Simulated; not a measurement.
# S2CuSc, a composed functional: a self-consistent calculation at fixed positions

Program: an electronic-structure code (development build), plane waves with its own PAW datasets. The cell is a crystal's, with a point defect. It was generated, and needn't be a real material.

## Input

Lengths are in Å, energies in eV and positions fractional. Keys for the starting density, mixing and convergence are left out.

```yaml
crystal:
  lattice:
    - [1.845238, 3.192135, 0.006236]
    - [-1.846721, 3.192992, 0.006305]
    - [-0.000112, 0.011827, 6.02796]
  atoms:
    - { symbol: S, position: [0.330384, 0.341687, 0.769273] }
    - { symbol: Cu, position: [0.678596, 0.652293, 0.256449], spin: 1.0 }
    - { symbol: S, position: [0.361837, 0.333883, 0.421033] }
    - { symbol: Sc, position: [0.990366, 0.021876, 0.977856] }
kpoints:
  mp_grid: { grid: [3, 3, 2], shift: [0, 0, 0] }
magnetization:
  spin_polarized: true
scf:
  occupations: { method: fermi_dirac, width: 0.0928 }
hamiltonian:
  pseudopotentials: { kind: paw }
  xc: { preset: r2scan0, exx: 0.325 }
basis:
  ecutwfc: 500
```

## Result

The hybrid ran on the mesh above. Its free energy and density were then corrected to a 6×6×3 mesh, by adding the change that an r2SCAN run showed between the two meshes.

- Free energy: -10581.7909 eV per cell, -2645.4477 eV per atom (its zero depends on the PAW datasets)
- Valence electrons: 42
- k-points at the start of the run: 10
- Spin: collinear
- Total spin moment of the cell: about 0.1 μB

Electrons near each atom are the smooth valence density's integral over a sphere (radii in Å: S 1.32, Cu 1.40, Sc 1.40). The spheres may overlap, only waves up to 11 Å⁻¹ are summed, and the values aren't ionic charges. The spin moments are the program's own, from other spheres that don't overlap.

| Atom | Electrons | Spin moment, μB |
|---|---|---|
| S 1 | 5.66 | 0.01 |
| Cu 2 | 18.91 | 0.02 |
| S 3 | 5.53 | 0.01 |
| Sc 4 | 9.57 | 0.01 |

Long-wave Fourier components of the smooth valence density, as the integral over the cell of the density times exp(-iG·r), in electrons:

| h k l | d, Å | Re | Im |
|---|---|---|---|
| 0 0 1 | 6.028 | 4.75 | -13.9 |
| 0 1 0 | 3.197 | -5.23 | 6.61 |
| 1 0 0 | 3.196 | -3.26 | 9.33 |
| 1 1 0 | 3.192 | -3.14 | -8.50 |
| 0 0 2 | 3.014 | -9.66 | 5.86 |
| 0 1 1 | 2.826 | 19.6 | 8.60 |
| 1 1 1 | 2.826 | -6.82 | 5.39 |
| 1 0 1 | 2.826 | 21.1 | 7.77 |
| 0 1 -1 | 2.822 | -5.85 | -8.06 |
| 1 0 -1 | 2.821 | -6.80 | -5.42 |
| 1 1 -1 | 2.817 | 19.9 | -8.64 |
| 1 1 2 | 2.196 | 10.3 | 10.2 |
| 0 1 2 | 2.195 | 12.4 | -10.1 |
| 1 0 2 | 2.195 | 10.1 | -10.1 |

This state isn't known to be the ground state. The atoms' spin moments are those before the correction to the finer mesh.
